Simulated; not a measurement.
# Mo4Ga4, a composed functional: a self-consistent calculation at fixed positions

Program: an electronic-structure code (development build), plane waves with its own PAW datasets. The cell is a known structure type with other elements put in, then strained and with its atoms displaced. It was generated, and needn't be a real material.

## Input

Lengths are in Å, energies in eV and positions fractional. Keys for the starting density, mixing and convergence are left out.

```yaml
crystal:
  lattice:
    - [-0.003613, 3.553548, 0.045446]
    - [3.536201, -0.003613, 0.000143]
    - [1.765904, 1.651467, -9.546155]
  atoms:
    - { symbol: Mo, position: [0.168796, 0.206434, 0.617459] }
    - { symbol: Mo, position: [0.957704, 0.435952, 0.102216] }
    - { symbol: Mo, position: [0.61913, 0.105101, 0.878293] }
    - { symbol: Mo, position: [0.836727, 0.783564, 0.378782] }
    - { symbol: Ga, position: [0.343381, 0.351987, 0.306989] }
    - { symbol: Ga, position: [0.071417, 0.531589, 0.798995] }
    - { symbol: Ga, position: [0.400431, 0.907332, 0.210571] }
    - { symbol: Ga, position: [0.642943, 0.625756, 0.706568] }
kpoints:
  mp_grid: { grid: [3, 3, 1], shift: [0, 0, 0] }
magnetization:
  spin_polarized: false
scf:
  occupations: { method: fermi_dirac }
hamiltonian:
  pseudopotentials: { kind: paw }
  xc:
    exchange: pbe
    correlation: pbe
    exx: { coeff: 0.261, omega: 0.211 }
basis:
  ecutwfc: 420
```

## Result

The hybrid ran on the mesh above. Its free energy and density were then corrected to a 5×5×2 mesh, by adding the change that a PBE run showed between the two meshes.

- Free energy: -34954.7314 eV per cell, -4369.3414 eV per atom (its zero depends on the PAW datasets)
- Valence electrons: 108
- k-points at the start of the run: 5
- Spin: not polarised

Electrons near each atom are the smooth valence density's integral over a sphere (radii in Å: Mo 1.40, Ga 1.40). The spheres may overlap, only waves up to 11 Å⁻¹ are summed, and the values aren't ionic charges.

| Atom | Electrons |
|---|---|
| Mo 1 | 12.69 |
| Mo 2 | 12.46 |
| Mo 3 | 12.94 |
| Mo 4 | 12.75 |
| Ga 5 | 13.45 |
| Ga 6 | 14.01 |
| Ga 7 | 13.55 |
| Ga 8 | 13.71 |

Long-wave Fourier components of the smooth valence density, as its integral over the cell times exp(-iG·r), in electrons:

| h k l | d, Å | Re | Im |
|---|---|---|---|
| 0 0 1 | 9.567 | -0.12 | 1.12 |
| 0 0 2 | 4.783 | -31.5 | 3.14 |
| 1 0 0 | 3.509 | 0.38 | -2.23 |
| 0 1 0 | 3.477 | -11.1 | -2.39 |
| 0 1 1 | 3.477 | 1.22 | -12.2 |
| 1 0 1 | 3.477 | -9.10 | 10.1 |
| 0 0 3 | 3.189 | 3.29 | -1.87 |
| 1 0 -1 | 3.138 | 8.91 | -1.56 |
| 0 1 -1 | 3.093 | -3.26 | 4.91 |
| 0 1 2 | 3.092 | 5.06 | -3.80 |
| 1 0 2 | 3.070 | 2.51 | 3.30 |
| 1 0 -2 | 2.638 | 16.3 | 10.8 |
| 0 1 -2 | 2.597 | 10.4 | -8.63 |
| 0 1 3 | 2.597 | 8.91 | 19.5 |

This state isn't known to be the ground state.
